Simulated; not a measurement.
# Tl3AsS3, r2SCAN: a self-consistent calculation at fixed positions

Program: an electronic-structure code (development build), plane waves with its own PAW datasets. The cell is a crystal's, with a point defect. It was generated, and needn't be a real material.

## Input

Lengths are in Å, energies in eV and positions fractional. Keys for the starting density, mixing and convergence are left out.

```yaml
crystal:
  lattice:
    - [4.772472, 2.631704, 2.347907]
    - [-4.909992, 2.913973, 2.294795]
    - [0.175693, -5.462903, 2.221604]
  atoms:
    - { symbol: Tl, position: [0.206889, 0.221254, 0.610647] }
    - { symbol: Tl, position: [0.578486, 0.208811, 0.196587] }
    - { symbol: Tl, position: [0.195936, 0.59199, 0.190012] }
    - { symbol: As, position: [0.649318, 0.674363, 0.063419] }
    - { symbol: S, position: [0.04669, 0.648726, 0.631297] }
    - { symbol: S, position: [0.664123, 0.039279, 0.651275] }
    - { symbol: S, position: [0.752918, 0.762958, 0.751514] }
kpoints:
  mp_grid: { grid: [4, 4, 4], shift: [0.0, 0.0, 0.5] }
magnetization:
  spin_polarized: false
scf:
  occupations: { method: fermi_dirac, width: 0.0168 }
  lower_state_search: "off"
hamiltonian:
  pseudopotentials: { kind: paw }
  xc: r2scan
total_charge: -2
basis:
  ecutwfc: 500
```

## Result

- Free energy: -41941.0994 eV per cell, -5991.5856 eV per atom (its zero depends on the PAW datasets)
- Energy extrapolated to zero smearing: -41941.0978 eV per cell
- Valence electrons: 74
- k-points at the start of the run: 32
- Spin: not polarised

Electrons near each atom are the smooth valence density's integral over a sphere (radii in Å: Tl 1.40, As 1.40, S 1.32). The spheres may overlap, only waves up to 11 Å⁻¹ are summed, and the values aren't ionic charges.

| Atom | Electrons |
|---|---|
| Tl 1 | 11.31 |
| Tl 2 | 11.29 |
| Tl 3 | 11.32 |
| As 4 | 14.21 |
| S 5 | 5.40 |
| S 6 | 5.45 |
| S 7 | 5.61 |

Long-wave Fourier components of the smooth valence density, as its integral over the cell times exp(-iG·r), in electrons:

| h k l | d, Å | Re | Im |
|---|---|---|---|
| 0 1 0 | 5.359 | -8.05 | 4.30 |
| 1 0 0 | 5.303 | -8.42 | 2.92 |
| 0 0 1 | 5.206 | 5.43 | -5.98 |
| 0 1 -1 | 4.894 | -10.3 | 4.39 |
| 1 -1 0 | 4.835 | 5.34 | 2.40 |
| 1 0 -1 | 4.653 | -11.5 | 2.51 |
| 1 -1 1 | 3.628 | 1.53 | 12.5 |
| 1 1 -1 | 3.566 | -4.24 | 6.08 |
| 1 -1 -1 | 3.463 | 4.40 | -10.1 |
| 1 1 0 | 3.195 | -12.5 | 7.57 |
| 1 0 1 | 3.183 | -8.99 | 19.3 |
| 0 1 1 | 3.136 | -6.07 | 19.7 |
| 0 2 -1 | 2.933 | 5.87 | -6.60 |
| 1 -2 0 | 2.891 | 5.92 | -7.43 |

This state isn't known to be the ground state.
